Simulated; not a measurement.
# Y2O4Cu2, r2SCAN +U: a self-consistent calculation at fixed positions

Program: an electronic-structure code (development build), plane waves with its own PAW datasets. The cell is strained, with displaced atoms. It was generated, and needn't be a real material.

## Input

Lengths are in Å, energies in eV and positions fractional. Keys for the starting density, mixing and convergence are left out.

```yaml
crystal:
  lattice:
    - [1.825584, 3.146399, -0.026059]
    - [-1.771541, 3.115198, 0.055162]
    - [-0.261724, 0.054143, 11.313068]
  atoms:
    - { symbol: "Y", position: [0.010799, 0.984355, 0.015245] }
    - { symbol: "Y", position: [0.035738, 0.970195, 0.512528] }
    - { symbol: O, position: [0.43174, 0.270738, 0.090996] }
    - { symbol: O, position: [0.602385, 0.645764, 0.605314] }
    - { symbol: O, position: [0.332191, 0.360835, 0.416204] }
    - { symbol: O, position: [0.695479, 0.647366, 0.902637] }
    - { symbol: Cu, position: [0.296359, 0.396727, 0.258324] }
    - { symbol: Cu, position: [0.672937, 0.625631, 0.767918] }
kpoints:
  mp_grid: { grid: [6, 6, 2], shift: [0.0, 0.5, 0.0] }
magnetization:
  spin_polarized: true
scf:
  occupations: { method: fermi_dirac }
hamiltonian:
  pseudopotentials: { kind: paw }
  xc: r2scan
  hubbard:
    projectors: all-electron-ortho-atomic
    sites: [{ species: Cu, l: d, u_eff: 6.78 }]
basis:
  ecutwfc: 500
```

## Result

- Free energy: -23262.4141 eV per cell, -2907.8018 eV per atom (its zero depends on the PAW datasets)
- Energy extrapolated to zero smearing: -23262.4141 eV per cell
- Valence electrons: 84
- k-points at the start of the run: 36
- Spin: collinear, with every site's spin moment under 0.01 μB

Electrons near each atom are the smooth valence density's integral over a sphere (radii in Å: Y 1.40, O 0.95, Cu 1.40). The spheres may overlap, only waves up to 11 Å⁻¹ are summed, and the values aren't ionic charges.

| Atom | Electrons |
|---|---|
| Y 1 | 8.98 |
| Y 2 | 8.99 |
| O 3 | 5.77 |
| O 4 | 5.78 |
| O 5 | 5.75 |
| O 6 | 5.97 |
| Cu 7 | 18.91 |
| Cu 8 | 20.14 |

Long-wave Fourier components of the smooth valence density, as the integral over the cell of the density times exp(-iG·r), in electrons:

| h k l | d, Å | Re | Im |
|---|---|---|---|
| 0 0 1 | 11.304 | 1.13 | 0.66 |
| 0 0 2 | 5.652 | -9.27 | 2.46 |
| 0 0 3 | 3.768 | -2.85 | -0.19 |
| 1 0 0 | 3.141 | -12.3 | -1.50 |
| 1 1 0 | 3.130 | -4.25 | 0.01 |
| 0 1 0 | 3.093 | -20.7 | 2.30 |
| 1 0 -1 | 3.054 | 33.8 | 8.66 |
| 1 1 1 | 3.025 | 35.0 | -0.66 |
| 0 1 1 | 3.018 | -26.2 | 0.32 |
| 1 1 -1 | 3.009 | -39.1 | -2.23 |
| 1 0 1 | 2.999 | -34.2 | 3.78 |
| 0 1 -1 | 2.950 | 28.8 | 0.65 |
| 0 0 4 | 2.826 | 23.9 | -11.4 |
| 1 0 -2 | 2.787 | 17.0 | -0.89 |

This state isn't known to be the ground state.
